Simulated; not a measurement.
# Pb2Ti2O6, r2SCAN: a self-consistent calculation at fixed positions

Program: an electronic-structure code (development build), plane waves with its own PAW datasets. The cell is a known structure type with other elements put in, at an estimated volume. It was generated, and needn't be a real material.

## Input

Lengths are in Å, energies in eV and positions fractional. Keys for the starting density, mixing and convergence are left out.

```yaml
crystal:
  lattice:
    - [-3.84743691, -2.73322379, 2.73949067]
    - [-3.84743691, 2.73322379, -2.73949067]
    - [0.0, 2.73322379, 2.73949067]
  atoms:
    - { symbol: Pb, position: [0.0, 0.0, 0.0] }
    - { symbol: Pb, position: [0.5, 0.5, 0.0] }
    - { symbol: Ti, position: [0.005, 0.495, 0.51] }
    - { symbol: Ti, position: [0.505, 0.995, 0.51] }
    - { symbol: O, position: [0.245, 0.755, 0.49] }
    - { symbol: O, position: [0.745, 0.255, 0.49] }
    - { symbol: O, position: [0.242, 0.258, 0.49] }
    - { symbol: O, position: [0.742, 0.758, 0.49] }
    - { symbol: O, position: [0.495, 0.005, 0.984] }
    - { symbol: O, position: [0.995, 0.505, 0.984] }
kpoints:
  mp_grid: { grid: [4, 4, 5], shift: [0.0, 0.0, 0.0] }
magnetization:
  spin_polarized: false
scf:
  occupations: { method: fermi_dirac, width: 0.0179 }
hamiltonian:
  pseudopotentials: { kind: paw }
  xc: r2scan
basis:
  ecutwfc: 500
```

## Result

- Free energy: -32271.2247 eV per cell, -3227.1225 eV per atom (its zero depends on the PAW datasets)
- Energy extrapolated to zero smearing: -32271.2247 eV per cell
- Valence electrons: 88
- k-points at the start of the run: 27
- Spin: not polarised

Electrons near each atom are the smooth valence density's integral over a sphere (radii in Å: Pb 1.40, Ti 1.40, O 0.95). The spheres may overlap, only waves up to 11 Å⁻¹ are summed, and the values aren't ionic charges.

| Atom | Electrons |
|---|---|
| Pb 1 | 11.83 |
| Pb 2 | 11.83 |
| Ti 3 | 12.35 |
| Ti 4 | 12.35 |
| O 5 | 5.79 |
| O 6 | 5.79 |
| O 7 | 5.79 |
| O 8 | 5.79 |
| O 9 | 5.79 |
| O 10 | 5.79 |

Long-wave Fourier components of the smooth valence density, as the integral over the cell of the density times exp(-iG·r), in electrons:

| h k l | d, Å | Re | Im |
|---|---|---|---|
| 0 0 1 | 3.870 | -8.71 | 0.85 |
| 1 -1 0 | 3.870 | -8.71 | 0.85 |
| 1 1 0 | 3.847 | -8.70 | 0.00 |
| 1 -1 1 | 2.740 | 18.4 | -3.42 |
| 1 -1 -1 | 2.733 | 18.3 | 0.00 |
| 0 2 0 | 2.728 | 18.2 | 1.71 |
| 1 1 1 | 2.728 | 18.2 | -1.71 |
| 1 1 -1 | 2.728 | 18.2 | 1.71 |
| 2 0 0 | 2.728 | 18.2 | -1.71 |
| 0 2 -1 | 2.232 | 20.4 | -4.61 |
| 2 0 1 | 2.232 | 20.4 | 4.61 |
| 0 2 1 | 2.228 | 20.5 | 0.00 |
| 2 0 -1 | 2.228 | 20.5 | 0.00 |
| 0 0 2 | 1.935 | 34.5 | 1.55 |

This state isn't known to be the ground state.
